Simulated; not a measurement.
# ThH2, a composed functional: a self-consistent calculation at fixed positions

Program: an electronic-structure code (development build), plane waves with its own PAW datasets. The cell is strained, with displaced atoms. It was generated, and needn't be a real material.

## Input

Lengths are in Å, energies in eV and positions fractional. Keys for the starting density, mixing and convergence are left out.

```yaml
crystal:
  lattice:
    - [-2.029078, 2.095546, 2.490623]
    - [2.079568, -2.037466, 2.484436]
    - [2.009751, 2.018139, -2.443282]
  atoms:
    - { symbol: Th, position: [0.95452, 0.980999, 0.963406] }
    - { symbol: H, position: [0.74041, 0.189913, 0.441704] }
    - { symbol: H, position: [0.2515, 0.764169, 0.50158] }
kpoints:
  mp_grid: { grid: [6, 6, 6], shift: [0.5, 0.5, 0.0] }
magnetization:
  spin_polarized: false
scf:
  occupations: { method: fermi_dirac }
  lower_state_search: "off"
hamiltonian:
  pseudopotentials: { kind: paw }
  xc:
    exchange: { pbe: { weight: 1.0, kappa: 0.811, mu: 0.2758 } }
    correlation: lda
basis:
  ecutwfc: 420
```

## Result

- Free energy: -13483.7694 eV per cell, -4494.5898 eV per atom (its zero depends on the PAW datasets)
- Energy extrapolated to zero smearing: -13483.7489 eV per cell
- Valence electrons: 14
- k-points at the start of the run: 108
- Spin: not polarised

Electrons near each atom are the smooth valence density's integral over a sphere (radii in Å: Th 1.40, H 0.66). The spheres may overlap, only waves up to 11 Å⁻¹ are summed, and the values aren't ionic charges.

| Atom | Electrons |
|---|---|
| Th 1 | 8.56 |
| H 2 | 0.75 |
| H 3 | 0.74 |

Long-wave Fourier components of the smooth valence density, as its integral over the cell times exp(-iG·r), in electrons:

| h k l | d, Å | Re | Im |
|---|---|---|---|
| 1 0 0 | 3.206 | 4.06 | 1.22 |
| 0 1 0 | 3.190 | 4.59 | 0.55 |
| 0 1 -1 | 3.134 | 3.98 | -0.46 |
| 1 0 -1 | 3.127 | 3.81 | 0.27 |
| 1 -1 0 | 2.914 | 2.14 | 0.79 |
| 0 0 1 | 2.885 | 2.04 | 0.56 |
| 1 1 -1 | 2.487 | 1.15 | 0.46 |
| 1 -1 1 | 2.056 | 2.24 | 0.52 |
| 1 -1 -1 | 2.044 | 2.15 | -0.39 |
| 1 1 0 | 1.913 | 1.72 | 0.49 |
| 2 0 -1 | 1.893 | 1.72 | 0.13 |
| 0 2 -1 | 1.890 | 1.71 | 0.12 |
| 1 1 -2 | 1.856 | 1.62 | -0.21 |
| 2 -1 0 | 1.736 | 0.20 | 0.17 |

This state isn't known to be the ground state.
